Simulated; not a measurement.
# AgLa2, PBE0: a self-consistent calculation at fixed positions

Program: an electronic-structure code (development build), plane waves with its own PAW datasets. The cell is a known structure type with other elements put in, at an estimated volume. It was generated, and needn't be a real material.

## Input

Lengths are in Å, energies in eV and positions fractional. Keys for the starting density, mixing and convergence are left out.

```yaml
crystal:
  lattice:
    - [0.0, 3.764954, 0.0]
    - [3.764954, 0.0, 0.0]
    - [1.882477, 1.882477, -6.404822]
  atoms:
    - { symbol: Ag, position: [0.0, 0.0, 0.0] }
    - { symbol: La, position: [0.33, 0.33, 0.34] }
    - { symbol: La, position: [0.67, 0.67, 0.66] }
kpoints:
  mp_grid: { grid: [3, 3, 2], shift: [0, 0, 0] }
magnetization:
  spin_polarized: false
scf:
  occupations: { method: fermi_dirac }
hamiltonian:
  pseudopotentials: { kind: paw }
  xc: pbe0
basis:
  ecutwfc: 420
```

## Result

The hybrid ran on the mesh above. Its free energy and density were then corrected to a 5×5×3 mesh, by adding the change that a PBE run showed between the two meshes.

- Free energy: -20099.8470 eV per cell, -6699.9490 eV per atom (its zero depends on the PAW datasets)
- Valence electrons: 41
- k-points at the start of the run: 8
- Spin: not polarised

Electrons near each atom are the smooth valence density's integral over a sphere (radii in Å: Ag 1.40, La 1.40). The spheres may overlap, only waves up to 11 Å⁻¹ are summed, and the values aren't ionic charges.

| Atom | Electrons |
|---|---|
| Ag 1 | 18.01 |
| La 2 | 8.28 |
| La 3 | 8.28 |

Long-wave Fourier components of the smooth valence density, as its integral over the cell times exp(-iG·r), in electrons:

| h k l | d, Å | Re | Im |
|---|---|---|---|
| 0 0 1 | 6.405 | 8.12 | 0.00 |
| 0 1 0 | 3.612 | 9.26 | 0.00 |
| 0 1 1 | 3.612 | 9.27 | 0.00 |
| 1 0 0 | 3.612 | 9.26 | 0.00 |
| 1 0 1 | 3.612 | 9.27 | 0.00 |
| 0 0 2 | 3.202 | 9.55 | 0.00 |
| 0 1 2 | 2.824 | 19.1 | 0.00 |
| 0 1 -1 | 2.824 | 19.1 | 0.00 |
| 1 0 2 | 2.824 | 19.1 | 0.00 |
| 1 0 -1 | 2.824 | 19.1 | 0.00 |
| 1 1 1 | 2.662 | 17.7 | 0.00 |
| 1 -1 0 | 2.662 | 17.7 | 0.00 |
| 1 1 0 | 2.458 | 7.89 | 0.00 |
| 1 1 2 | 2.458 | 7.89 | 0.00 |

This state isn't known to be the ground state.
